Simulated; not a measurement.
# Ga4Sb4Se4, a composed functional: a self-consistent calculation at fixed positions

Program: an electronic-structure code (development build), plane waves with its own PAW datasets. The cell is a known structure type with other elements put in, then strained and with its atoms displaced. It was generated, and needn't be a real material.

## Input

Lengths are in Å, energies in eV and positions fractional. Keys for the starting density, mixing and convergence are left out.

```yaml
crystal:
  lattice:
    - [6.348914, -0.005859, 0.016719]
    - [-0.005859, 6.355659, 6.2e-05]
    - [0.016719, 6.2e-05, 6.370569]
  atoms:
    - { symbol: Ga, position: [0.02249, 0.976296, 0.037186] }
    - { symbol: Ga, position: [0.491483, 0.962513, 0.48516] }
    - { symbol: Ga, position: [0.48069, 0.510764, 0.037889] }
    - { symbol: Ga, position: [0.962601, 0.495294, 0.561474] }
    - { symbol: Sb, position: [0.685817, 0.650998, 0.632569] }
    - { symbol: Sb, position: [0.843843, 0.389729, 0.105805] }
    - { symbol: Sb, position: [0.153775, 0.80392, 0.41592] }
    - { symbol: Sb, position: [0.36315, 0.153406, 0.895702] }
    - { symbol: Se, position: [0.357773, 0.352722, 0.408408] }
    - { symbol: Se, position: [0.121877, 0.657868, 0.898414] }
    - { symbol: Se, position: [0.91556, 0.098981, 0.624905] }
    - { symbol: Se, position: [0.613145, 0.834764, 0.134545] }
kpoints:
  mp_grid: { grid: [3, 3, 3], shift: [0.0, 0.0, 0.0] }
magnetization:
  spin_polarized: false
scf:
  occupations: { method: fermi_dirac }
  lower_state_search: "off"
hamiltonian:
  pseudopotentials: { kind: paw }
  xc: { exchange: { rpw86: 0.25, slater: 0.75 }, correlation: pbesol }
basis:
  ecutwfc: 420
```

## Result

- Free energy: -61821.6270 eV per cell, -5151.8023 eV per atom (its zero depends on the PAW datasets)
- Energy extrapolated to zero smearing: -61821.5413 eV per cell
- Valence electrons: 176
- k-points at the start of the run: 14
- Spin: not polarised

Electrons near each atom are the smooth valence density's integral over a sphere (radii in Å: Ga 1.40, Sb 1.40, Se 1.40). The spheres may overlap, only waves up to 11 Å⁻¹ are summed, and the values aren't ionic charges.

| Atom | Electrons |
|---|---|
| Ga 1 | 12.14 |
| Ga 2 | 12.24 |
| Ga 3 | 12.38 |
| Ga 4 | 12.73 |
| Sb 5 | 13.50 |
| Sb 6 | 13.10 |
| Sb 7 | 13.28 |
| Sb 8 | 13.10 |
| Se 9 | 14.86 |
| Se 10 | 15.13 |
| Se 11 | 14.91 |
| Se 12 | 15.07 |

Long-wave Fourier components of the smooth valence density, as its integral over the cell times exp(-iG·r), in electrons:

| h k l | d, Å | Re | Im |
|---|---|---|---|
| 0 0 1 | 6.370 | -0.38 | 0.96 |
| 0 1 0 | 6.356 | -3.77 | 13.3 |
| 1 0 0 | 6.349 | 3.55 | -3.26 |
| 1 0 1 | 4.509 | -4.18 | 15.0 |
| 0 1 1 | 4.499 | -1.07 | 2.11 |
| 0 1 -1 | 4.499 | -5.60 | 1.70 |
| 1 -1 0 | 4.496 | 4.22 | -5.81 |
| 1 1 0 | 4.488 | -4.44 | -1.99 |
| 1 0 -1 | 4.485 | -1.13 | -16.1 |
| 1 -1 1 | 3.680 | 13.7 | -5.21 |
| 1 1 1 | 3.675 | 12.7 | -2.91 |
| 1 -1 -1 | 3.667 | 3.80 | -3.07 |
| 1 1 -1 | 3.662 | 14.9 | 3.15 |
| 0 0 2 | 3.185 | 47.3 | -15.9 |

This state isn't known to be the ground state.
